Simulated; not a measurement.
# TbGeAg2, PBE: a self-consistent calculation at fixed positions

Program: an electronic-structure code (development build), plane waves with its own PAW datasets. The cell is a known structure type with other elements put in, then strained and with its atoms displaced. It was generated, and needn't be a real material.

## Input

Lengths are in Å, energies in eV and positions fractional. Keys for the starting density, mixing and convergence are left out.

```yaml
crystal:
  lattice:
    - [0.069372, 3.407538, 3.392151]
    - [3.54726, 0.003725, 3.457798]
    - [3.533137, 3.459061, 0.017848]
  atoms:
    - { symbol: Tb, position: [0.490973, 0.496286, 0.484135] }
    - { symbol: Ge, position: [0.994132, 0.990759, 0.002489] }
    - { symbol: Ag, position: [0.252532, 0.267036, 0.259137] }
    - { symbol: Ag, position: [0.75291, 0.750676, 0.76239] }
kpoints:
  mp_grid: { grid: [5, 5, 5], shift: [0.5, 0.5, 0.0] }
magnetization:
  spin_polarized: false
scf:
  occupations: { method: fermi_dirac }
  lower_state_search: "off"
hamiltonian:
  pseudopotentials: { kind: paw }
  xc: pbe
basis:
  ecutwfc: 420
```

## Result

- Free energy: -29415.7021 eV per cell, -7353.9255 eV per atom (its zero depends on the PAW datasets)
- Energy extrapolated to zero smearing: -29415.2716 eV per cell
- Valence electrons: 71
- k-points at the start of the run: 63
- Spin: not polarised

Electrons near each atom are the smooth valence density's integral over a sphere (radii in Å: Tb 1.40, Ge 1.40, Ag 1.40). The spheres may overlap, only waves up to 11 Å⁻¹ are summed, and the values aren't ionic charges.

| Atom | Electrons |
|---|---|
| Tb 1 | 16.93 |
| Ge 2 | 12.74 |
| Ag 3 | 18.10 |
| Ag 4 | 18.09 |

Long-wave Fourier components of the smooth valence density, as its integral over the cell times exp(-iG·r), in electrons:

| h k l | d, Å | Re | Im |
|---|---|---|---|
| 1 1 1 | 4.018 | -1.48 | -1.80 |
| 0 1 0 | 4.013 | -4.41 | 0.40 |
| 0 0 1 | 3.991 | -2.47 | -1.59 |
| 1 0 0 | 3.913 | -2.72 | -0.38 |
| 0 1 1 | 3.504 | -4.33 | 5.49 |
| 1 0 1 | 3.431 | -4.48 | 4.57 |
| 1 1 0 | 3.415 | -4.39 | 4.01 |
| 1 2 1 | 2.476 | 39.0 | -1.02 |
| 1 1 2 | 2.472 | 38.8 | -1.18 |
| 0 1 -1 | 2.438 | 39.1 | 0.13 |
| 1 -1 0 | 2.432 | 39.1 | 0.96 |
| 1 0 -1 | 2.417 | 38.8 | 1.08 |
| 2 1 1 | 2.403 | 38.1 | -0.07 |
| 1 2 2 | 2.125 | -1.87 | -1.20 |

This state isn't known to be the ground state.
